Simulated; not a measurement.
# Rh2B6, r2SCAN: a self-consistent calculation at fixed positions

Program: an electronic-structure code (development build), plane waves with its own PAW datasets. The cell is a known structure type with other elements put in, at an estimated volume. It was generated, and needn't be a real material.

## Input

Lengths are in Å, energies in eV and positions fractional. Keys for the starting density, mixing and convergence are left out.

```yaml
crystal:
  lattice:
    - [2.520514, 0.0, 0.0]
    - [1.260257, -3.597045, 0.0]
    - [0.0, 0.0, -6.638048]
  atoms:
    - { symbol: Rh, position: [0.2357, 0.5286, 0.636] }
    - { symbol: Rh, position: [0.7643, 0.4714, 0.136] }
    - { symbol: B, position: [0.636, 0.728, 0.419] }
    - { symbol: B, position: [0.364, 0.272, 0.919] }
    - { symbol: B, position: [0.9507, 0.0986, 0.642] }
    - { symbol: B, position: [0.0493, 0.9014, 0.142] }
    - { symbol: B, position: [0.6329, 0.7342, 0.841] }
    - { symbol: B, position: [0.3671, 0.2658, 0.341] }
kpoints:
  mp_grid: { grid: [7, 5, 3], shift: [0.0, 0.5, 0.5] }
magnetization:
  spin_polarized: false
scf:
  occupations: { method: fermi_dirac }
  lower_state_search: "off"
hamiltonian:
  pseudopotentials: { kind: paw }
  xc: r2scan
basis:
  ecutwfc: 500
```

## Result

- Free energy: -13761.7756 eV per cell, -1720.2220 eV per atom (its zero depends on the PAW datasets)
- Energy extrapolated to zero smearing: -13761.7366 eV per cell
- Valence electrons: 52
- k-points at the start of the run: 36
- Spin: not polarised

Electrons near each atom are the smooth valence density's integral over a sphere (radii in Å: Rh 1.40, B 1.15). The spheres may overlap, only waves up to 11 Å⁻¹ are summed, and the values aren't ionic charges.

| Atom | Electrons |
|---|---|
| Rh 1 | 18.10 |
| Rh 2 | 18.10 |
| B 3 | 3.26 |
| B 4 | 3.26 |
| B 5 | 3.20 |
| B 6 | 3.20 |
| B 7 | 3.30 |
| B 8 | 3.30 |

Long-wave Fourier components of the smooth valence density, as its integral over the cell times exp(-iG·r), in electrons:

| h k l | d, Å | Re | Im |
|---|---|---|---|
| 0 1 0 | 3.597 | -21.9 | 0.00 |
| 0 0 2 | 3.319 | -3.49 | -20.3 |
| 0 1 1 | 3.163 | -2.77 | -2.54 |
| 0 1 -1 | 3.163 | 2.77 | -2.54 |
| 0 1 2 | 2.439 | 2.04 | 15.3 |
| 0 1 -2 | 2.439 | 2.04 | -15.3 |
| 1 0 0 | 2.379 | 0.73 | 0.00 |
| 1 1 0 | 2.379 | 0.73 | 0.00 |
| 1 0 1 | 2.239 | 11.1 | 9.62 |
| 1 0 -1 | 2.239 | -11.1 | 9.62 |
| 1 1 1 | 2.239 | -11.1 | -9.62 |
| 1 1 -1 | 2.239 | 11.1 | -9.62 |
| 1 0 2 | 1.933 | -0.38 | -2.93 |
| 1 0 -2 | 1.933 | -0.38 | 2.93 |

This state isn't known to be the ground state.
